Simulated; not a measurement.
# Rh6CaAs4, PBE: a self-consistent calculation at fixed positions

Program: an electronic-structure code (development build), plane waves with its own PAW datasets. The cell is disordered. It was generated, and needn't be a real material.

## Input

Lengths are in Å, energies in eV and positions fractional. Keys for the starting density, mixing and convergence are left out.

```yaml
crystal:
  lattice:
    - [6.477687, 0.077499, 0.458659]
    - [0.650797, 5.311809, 0.911001]
    - [-1.124573, -0.301425, 5.083926]
  atoms:
    - { symbol: Rh, position: [0.110611, 0.127777, 0.450208] }
    - { symbol: Rh, position: [0.072668, 0.581753, 0.19829] }
    - { symbol: Rh, position: [0.755428, 0.211264, 0.633749] }
    - { symbol: Ca, position: [0.481476, 0.632173, 0.765702] }
    - { symbol: As, position: [0.416589, 0.310643, 0.342683] }
    - { symbol: As, position: [0.83392, 0.099078, 0.095447] }
    - { symbol: As, position: [0.705327, 0.480718, 0.227168] }
    - { symbol: As, position: [0.75539, 0.823426, 0.440594] }
    - { symbol: Rh, position: [0.02786, 0.513951, 0.707384] }
    - { symbol: Rh, position: [0.3853, 0.831591, 0.25091] }
    - { symbol: Rh, position: [0.352499, 0.172292, 0.876285] }
kpoints:
  mp_grid: { grid: [3, 4, 4], shift: [0.0, 0.0, 0.0] }
magnetization:
  spin_polarized: false
scf:
  occupations: { method: fermi_dirac }
  lower_state_search: "off"
hamiltonian:
  pseudopotentials: { kind: paw }
  xc: pbe
basis:
  ecutwfc: 420
```

## Result

- Free energy: -59655.7488 eV per cell, -5423.2499 eV per atom (its zero depends on the PAW datasets)
- Energy extrapolated to zero smearing: -59655.6000 eV per cell
- Valence electrons: 172
- k-points at the start of the run: 26
- Spin: not polarised

Electrons near each atom are the smooth valence density's integral over a sphere (radii in Å: Rh 1.40, Ca 1.40, As 1.40). The spheres may overlap, only waves up to 11 Å⁻¹ are summed, and the values aren't ionic charges.

| Atom | Electrons |
|---|---|
| Rh 1 | 16.49 |
| Rh 2 | 16.33 |
| Rh 3 | 16.66 |
| Ca 4 | 8.75 |
| As 5 | 14.52 |
| As 6 | 14.41 |
| As 7 | 14.81 |
| As 8 | 14.66 |
| Rh 9 | 16.34 |
| Rh 10 | 16.47 |
| Rh 11 | 16.27 |

Long-wave Fourier components of the smooth valence density, as its integral over the cell times exp(-iG·r), in electrons:

| h k l | d, Å | Re | Im |
|---|---|---|---|
| 1 0 0 | 6.344 | 3.66 | 4.19 |
| 0 1 0 | 5.343 | -6.37 | -20.0 |
| 0 0 1 | 5.131 | -18.0 | -25.1 |
| 1 1 0 | 4.446 | -8.15 | -0.40 |
| 1 0 -1 | 4.345 | -6.49 | -11.7 |
| 0 1 1 | 3.910 | 11.8 | 0.53 |
| 1 -1 0 | 3.803 | -7.24 | 1.17 |
| 1 0 1 | 3.709 | -5.34 | -2.70 |
| 0 1 -1 | 3.522 | -17.1 | 2.25 |
| 1 1 -1 | 3.404 | 7.57 | 11.6 |
| 1 -1 -1 | 3.340 | -8.87 | 1.61 |
| 1 1 1 | 3.318 | -1.45 | -2.86 |
| 2 0 0 | 3.172 | -6.79 | 13.4 |
| 2 1 0 | 2.938 | -14.7 | 33.2 |

This state isn't known to be the ground state.
